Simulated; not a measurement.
# Ni2S2, PBEsol +U: a self-consistent calculation at fixed positions

Program: an electronic-structure code (development build), plane waves with its own PAW datasets. The cell is a known structure type with other elements put in, at an estimated volume. It was generated, and needn't be a real material.

## Input

Lengths are in Å, energies in eV and positions fractional. Keys for the starting density, mixing and convergence are left out.

```yaml
crystal:
  lattice:
    - [4.94166522, 2.47083261, 2.47083261]
    - [2.47083261, 4.94166522, 2.47083261]
    - [2.47083261, 2.47083261, 4.94166522]
  atoms:
    - { symbol: Ni, position: [0.0, 0.0, 0.0], spin: 2.0 }
    - { symbol: Ni, position: [0.5, 0.5, 0.5], spin: -2.0 }
    - { symbol: S, position: [0.25, 0.25, 0.25] }
    - { symbol: S, position: [0.75, 0.75, 0.75] }
kpoints:
  mp_grid: { grid: [6, 6, 6], shift: [0.0, 0.0, 0.0] }
magnetization:
  spin_polarized: true
scf:
  occupations: { method: fermi_dirac, width: 0.0446 }
hamiltonian:
  pseudopotentials: { kind: paw }
  xc: pbesol
  hubbard:
    projectors: all-electron-ortho-atomic
    sites: [{ species: Ni, l: d, u_eff: 6.98 }]
basis:
  ecutwfc: 420
```

## Result

- Free energy: -13376.2776 eV per cell, -3344.0694 eV per atom (its zero depends on the PAW datasets)
- Energy extrapolated to zero smearing: -13376.2776 eV per cell
- Valence electrons: 48
- k-points at the start of the run: 32
- Spin: collinear
- Total spin moment of the cell: about 0.0 μB

Electrons near each atom are the smooth valence density's integral over a sphere (radii in Å: Ni 1.38, S 1.32). The spheres may overlap, only waves up to 11 Å⁻¹ are summed, and the values aren't ionic charges. The spin moments are the program's own, from other spheres that don't overlap.

| Atom | Electrons | Spin moment, μB |
|---|---|---|
| Ni 1 | 17.23 | 1.50 |
| Ni 2 | 17.23 | -1.50 |
| S 3 | 5.46 | 0.00 |
| S 4 | 5.46 | 0.00 |

Long-wave Fourier components of the smooth valence density, as the integral over the cell of the density times exp(-iG·r), in electrons:

| h k l | d, Å | Re | Im |
|---|---|---|---|
| 2 2 2 | 2.853 | 21.5 | 0.00 |
| 0 1 1 | 2.853 | 21.5 | 0.00 |
| 1 0 1 | 2.853 | 21.5 | 0.00 |
| 1 1 0 | 2.853 | 21.5 | 0.00 |
| 1 1 2 | 2.471 | 27.6 | 0.00 |
| 1 2 1 | 2.471 | 27.6 | 0.00 |
| 2 1 1 | 2.471 | 27.6 | 0.00 |
| 2 3 3 | 1.747 | 19.2 | 0.00 |
| 3 3 2 | 1.747 | 19.2 | 0.00 |
| 3 2 3 | 1.747 | 19.2 | 0.00 |
| 0 1 -1 | 1.747 | 19.2 | 0.00 |
| 1 0 -1 | 1.747 | 19.2 | 0.00 |
| 1 -1 0 | 1.747 | 19.2 | 0.00 |
| 1 2 3 | 1.490 | 15.6 | 0.00 |

This state isn't known to be the ground state.
